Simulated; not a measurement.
# PdHgCl5Cs2, r2SCAN: a self-consistent calculation at fixed positions

Program: an electronic-structure code (development build), plane waves with its own PAW datasets. The cell is a crystal's, with a point defect. It was generated, and needn't be a real material.

## Input

Lengths are in Å, energies in eV and positions fractional. Keys for the starting density, mixing and convergence are left out.

```yaml
crystal:
  lattice:
    - [-0.001662, 7.314845, -0.044825]
    - [7.427094, -0.001662, -0.108984]
    - [3.792445, 3.689384, -5.432794]
  atoms:
    - { symbol: Pd, position: [0.002099, 0.001823, 0.998397], spin: 1.0 }
    - { symbol: Hg, position: [0.507421, 0.509955, 0.001176] }
    - { symbol: Cl, position: [0.282349, 0.282344, 0.439047] }
    - { symbol: Cl, position: [0.723601, 0.719765, 0.570702] }
    - { symbol: Cs, position: [0.729272, 0.246932, 0.523966] }
    - { symbol: Cs, position: [0.258399, 0.745815, 0.495438] }
    - { symbol: Cl, position: [0.206909, 0.787068, 0.017447] }
    - { symbol: Cl, position: [0.78604, 0.781418, 0.99522] }
    - { symbol: Cl, position: [0.775353, 0.218864, 0.020353] }
kpoints:
  mp_grid: { grid: [3, 3, 4], shift: [0.5, 0.5, 0.0] }
magnetization:
  spin_polarized: true
scf:
  occupations: { method: gaussian, width: 0.0101 }
hamiltonian:
  pseudopotentials: { kind: paw }
  xc: r2scan
basis:
  ecutwfc: 500
```

## Result

- Free energy: -37614.4982 eV per cell, -4179.3887 eV per atom (its zero depends on the PAW datasets)
- Energy extrapolated to zero smearing: -37614.4982 eV per cell
- Valence electrons: 91
- k-points at the start of the run: 19
- Spin: collinear
- Total spin moment of the cell: about 1.0 μB

Electrons near each atom are the smooth valence density's integral over a sphere (radii in Å: Pd 1.40, Hg 1.40, Cl 1.28, Cs 1.40). The spheres may overlap, only waves up to 11 Å⁻¹ are summed, and the values aren't ionic charges. The spin moments are the program's own, from other spheres that don't overlap.

| Atom | Electrons | Spin moment, μB |
|---|---|---|
| Pd 1 | 17.42 | 0.50 |
| Hg 2 | 18.61 | 0.01 |
| Cl 3 | 6.24 | 0.02 |
| Cl 4 | 6.25 | 0.01 |
| Cs 5 | 6.67 | 0.00 |
| Cs 6 | 6.67 | 0.00 |
| Cl 7 | 6.35 | 0.04 |
| Cl 8 | 6.30 | 0.10 |
| Cl 9 | 6.28 | 0.03 |

Long-wave Fourier components of the smooth valence density, as its integral over the cell times exp(-iG·r), in electrons:

| h k l | d, Å | Re | Im |
|---|---|---|---|
| 0 1 1 | 6.188 | 0.65 | 6.97 |
| 1 0 1 | 6.075 | -0.29 | 6.86 |
| 0 1 0 | 6.019 | -0.08 | 6.83 |
| 1 0 0 | 6.006 | -0.93 | 6.67 |
| 0 0 1 | 5.354 | 26.9 | -0.10 |
| 1 -1 0 | 5.213 | 26.7 | -1.01 |
| 1 1 1 | 5.209 | 37.4 | -1.57 |
| 1 1 2 | 3.790 | 33.1 | -1.90 |
| 1 -1 -1 | 3.757 | 24.4 | -1.19 |
| 1 -1 1 | 3.712 | 24.4 | 0.57 |
| 0 2 1 | 3.712 | 32.6 | 0.34 |
| 1 1 0 | 3.680 | 32.5 | 0.97 |
| 2 0 1 | 3.657 | 32.4 | -0.19 |
| 0 1 2 | 3.255 | 4.47 | 4.39 |

This state isn't known to be the ground state.
